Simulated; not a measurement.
# Ti4O8, r2SCAN: a self-consistent calculation at fixed positions

Program: an electronic-structure code (development build), plane waves with its own PAW datasets. The cell is a known structure type with other elements put in, at an estimated volume. It was generated, and needn't be a real material.

## Input

Lengths are in Å, energies in eV and positions fractional. Keys for the starting density, mixing and convergence are left out.

```yaml
crystal:
  lattice:
    - [4.484478, 4.484478, 0.0]
    - [4.484478, -4.484478, 0.0]
    - [0.0, 0.0, 3.10045]
  atoms:
    - { symbol: Ti, position: [0.0, 0.0, 0.0], spin: 1.0 }
    - { symbol: Ti, position: [0.5, 0.5, 0.0], spin: 1.0 }
    - { symbol: Ti, position: [0.0, 0.5, 0.5], spin: 1.0 }
    - { symbol: Ti, position: [0.5, 0.0, 0.5], spin: 1.0 }
    - { symbol: O, position: [0.3056, 0.0, 0.0], spin: 0.0 }
    - { symbol: O, position: [0.8056, 0.5, 0.0], spin: 0.0 }
    - { symbol: O, position: [0.0, 0.1944, 0.5], spin: 0.0 }
    - { symbol: O, position: [0.5, 0.6944, 0.5], spin: 0.0 }
    - { symbol: O, position: [0.1944, 0.5, 0.0], spin: 0.0 }
    - { symbol: O, position: [0.6944, 0.0, 0.0], spin: 0.0 }
    - { symbol: O, position: [0.0, 0.8056, 0.5], spin: 0.0 }
    - { symbol: O, position: [0.5, 0.3056, 0.5], spin: 0.0 }
kpoints:
  mp_grid: { grid: [3, 3, 6], shift: [0.5, 0.5, 0.5] }
magnetization:
  spin_polarized: true
scf:
  occupations: { method: gaussian, width: 0.0753 }
hamiltonian:
  pseudopotentials: { kind: paw }
  xc: r2scan
basis:
  ecutwfc: 500
```

## Result

- Free energy: -14584.7901 eV per cell, -1215.3992 eV per atom (its zero depends on the PAW datasets)
- Energy extrapolated to zero smearing: -14584.7901 eV per cell
- Valence electrons: 96
- k-points at the start of the run: 9
- Spin: collinear, with every site's spin moment under 0.01 μB

Electrons near each atom are the smooth valence density's integral over a sphere (radii in Å: Ti 1.40, O 0.95). The spheres may overlap, only waves up to 11 Å⁻¹ are summed, and the values aren't ionic charges.

| Atom | Electrons |
|---|---|
| Ti 1 | 11.78 |
| Ti 2 | 11.78 |
| Ti 3 | 11.78 |
| Ti 4 | 11.78 |
| O 5 | 5.80 |
| O 6 | 5.80 |
| O 7 | 5.80 |
| O 8 | 5.80 |
| O 9 | 5.80 |
| O 10 | 5.80 |
| O 11 | 5.80 |
| O 12 | 5.80 |

Long-wave Fourier components of the smooth valence density, as its integral over the cell times exp(-iG·r), in electrons:

| h k l | d, Å | Re | Im |
|---|---|---|---|
| 0 2 0 | 3.171 | 33.8 | 0.00 |
| 2 0 0 | 3.171 | 33.8 | 0.00 |
| 1 1 1 | 2.550 | 13.7 | 0.00 |
| 1 1 -1 | 2.550 | 13.7 | 0.00 |
| 1 -1 1 | 2.550 | 13.7 | 0.00 |
| 1 -1 -1 | 2.550 | 13.7 | 0.00 |
| 2 2 0 | 2.242 | 0.35 | 0.00 |
| 2 -2 0 | 2.242 | 0.35 | 0.00 |
| 0 2 1 | 2.217 | 24.8 | 0.00 |
| 0 2 -1 | 2.217 | 24.8 | 0.00 |
| 2 0 1 | 2.217 | -24.8 | 0.00 |
| 2 0 -1 | 2.217 | -24.8 | 0.00 |
| 1 3 0 | 2.006 | -14.8 | 0.00 |
| 1 -3 0 | 2.006 | -14.8 | 0.00 |

This state isn't known to be the ground state.
